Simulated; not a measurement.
# Sm2Pd2Ga6, PBE: a self-consistent calculation at fixed positions

Program: an electronic-structure code (development build), plane waves with its own PAW datasets. The cell is a known structure type with other elements put in, at an estimated volume. It was generated, and needn't be a real material.

## Input

Lengths are in Å, energies in eV and positions fractional. Keys for the starting density, mixing and convergence are left out.

```yaml
crystal:
  lattice:
    - [4.1147193, 4.1147193, 0.0]
    - [6.17207895, 2.05735965, -5.24097786]
    - [2.05735965, 6.17207895, -5.24097786]
  atoms:
    - { symbol: Sm, position: [0.2966, 0.8517, 0.8517], spin: 5.0 }
    - { symbol: Sm, position: [0.7966, 0.3517, 0.3517], spin: -5.0 }
    - { symbol: Pd, position: [0.04094, 0.47953, 0.47953], spin: 1.0 }
    - { symbol: Pd, position: [0.54094, 0.97953, 0.97953], spin: -1.0 }
    - { symbol: Ga, position: [0.04626, 0.35187, 0.85187] }
    - { symbol: Ga, position: [0.54626, 0.85187, 0.35187] }
    - { symbol: Ga, position: [0.04626, 0.85187, 0.35187] }
    - { symbol: Ga, position: [0.54626, 0.35187, 0.85187] }
    - { symbol: Ga, position: [0.48724, 0.25638, 0.25638] }
    - { symbol: Ga, position: [0.98724, 0.75638, 0.75638] }
kpoints:
  mp_grid: { grid: [5, 4, 4], shift: [0.5, 0.0, 0.0] }
magnetization:
  spin_polarized: true
scf:
  occupations: { method: fermi_dirac }
hamiltonian:
  pseudopotentials: { kind: paw }
  xc: pbe
basis:
  ecutwfc: 420
```

## Result

- Free energy: -53138.6507 eV per cell, -5313.8651 eV per atom (its zero depends on the PAW datasets)
- Energy extrapolated to zero smearing: -53138.3819 eV per cell
- Valence electrons: 146
- k-points at the start of the run: 27
- Spin: collinear
- Total spin moment of the cell: about 0.0 μB

Electrons near each atom are the smooth valence density's integral over a sphere (radii in Å: Sm 1.40, Pd 1.40, Ga 1.40). The spheres may overlap, only waves up to 11 Å⁻¹ are summed, and the values aren't ionic charges. The spin moments are the program's own, from other spheres that don't overlap.

| Atom | Electrons | Spin moment, μB |
|---|---|---|
| Sm 1 | 13.79 | 5.53 |
| Sm 2 | 13.79 | -5.53 |
| Pd 3 | 17.68 | -0.01 |
| Pd 4 | 17.68 | 0.01 |
| Ga 5 | 12.31 | 0.00 |
| Ga 6 | 12.31 | 0.00 |
| Ga 7 | 12.31 | 0.00 |
| Ga 8 | 12.31 | 0.00 |
| Ga 9 | 12.44 | 0.00 |
| Ga 10 | 12.44 | 0.00 |

Long-wave Fourier components of the smooth valence density, as its integral over the cell times exp(-iG·r), in electrons:

| h k l | d, Å | Re | Im |
|---|---|---|---|
| 0 1 1 | 5.241 | 13.0 | -9.32 |
| 1 0 1 | 3.830 | -15.3 | 6.88 |
| 1 1 0 | 3.830 | -15.3 | 6.88 |
| 1 1 2 | 3.830 | -15.3 | -6.88 |
| 1 2 1 | 3.830 | -15.3 | -6.88 |
| 0 1 -1 | 2.909 | 21.6 | 0.00 |
| 2 2 2 | 2.909 | 21.6 | 0.00 |
| 1 0 -1 | 2.663 | -31.9 | -14.2 |
| 1 2 3 | 2.663 | -31.9 | 14.2 |
| 1 3 2 | 2.663 | -31.9 | 14.2 |
| 1 -1 0 | 2.663 | -31.9 | -14.2 |
| 0 2 2 | 2.620 | -6.02 | -19.3 |
| 0 0 2 | 2.544 | -10.7 | 51.9 |
| 2 1 1 | 2.544 | -10.7 | -51.9 |

This state isn't known to be the ground state. An open f shell has many self-consistent states, and a run often ends in a higher one.
